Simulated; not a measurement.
# HfSe2Cu2, PBEsol: a self-consistent calculation at fixed positions

Program: an electronic-structure code (development build), plane waves with its own PAW datasets. The cell is a known structure type with other elements put in, at an estimated volume. It was generated, and needn't be a real material.

## Input

Lengths are in Å, energies in eV and positions fractional. Keys for the starting density, mixing and convergence are left out.

```yaml
crystal:
  lattice:
    - [0.0, 3.852194, 0.0]
    - [3.852194, 0.0, 0.0]
    - [1.926097, 1.926097, -6.286275]
  atoms:
    - { symbol: Hf, position: [0.0, 0.0, 0.0] }
    - { symbol: Se, position: [0.3614, 0.3614, 0.2772] }
    - { symbol: Se, position: [0.6386, 0.6386, 0.7228] }
    - { symbol: Cu, position: [0.75, 0.25, 0.5] }
    - { symbol: Cu, position: [0.25, 0.75, 0.5] }
kpoints:
  mp_grid: { grid: [5, 5, 3], shift: [0.5, 0.5, 0.5] }
magnetization:
  spin_polarized: false
scf:
  occupations: { method: fermi_dirac }
  lower_state_search: "off"
hamiltonian:
  pseudopotentials: { kind: paw }
  xc: pbesol
basis:
  ecutwfc: 420
```

## Result

- Free energy: -39623.5999 eV per cell, -7924.7200 eV per atom (its zero depends on the PAW datasets)
- Energy extrapolated to zero smearing: -39623.5558 eV per cell
- Valence electrons: 96
- k-points at the start of the run: 24
- Spin: not polarised

Electrons near each atom are the smooth valence density's integral over a sphere (radii in Å: Hf 1.40, Se 1.40, Cu 1.40). The spheres may overlap, only waves up to 11 Å⁻¹ are summed, and the values aren't ionic charges.

| Atom | Electrons |
|---|---|
| Hf 1 | 23.61 |
| Se 2 | 15.18 |
| Se 3 | 15.18 |
| Cu 4 | 18.85 |
| Cu 5 | 18.85 |

Long-wave Fourier components of the smooth valence density, as its integral over the cell times exp(-iG·r), in electrons:

| h k l | d, Å | Re | Im |
|---|---|---|---|
| 0 0 1 | 6.286 | -17.1 | 0.00 |
| 0 1 0 | 3.683 | 3.66 | 0.00 |
| 0 1 1 | 3.683 | 3.66 | 0.00 |
| 1 0 0 | 3.683 | 3.66 | 0.00 |
| 1 0 1 | 3.683 | 3.66 | 0.00 |
| 0 0 2 | 3.143 | 26.5 | 0.00 |
| 0 1 2 | 2.836 | 34.6 | 0.00 |
| 0 1 -1 | 2.836 | 34.6 | 0.00 |
| 1 0 2 | 2.836 | 34.6 | 0.00 |
| 1 0 -1 | 2.836 | 34.6 | 0.00 |
| 1 1 1 | 2.724 | 8.66 | 0.00 |
| 1 -1 0 | 2.724 | 8.66 | 0.00 |
| 1 1 0 | 2.499 | 38.3 | 0.00 |
| 1 -1 1 | 2.499 | 38.3 | 0.00 |

This state isn't known to be the ground state.
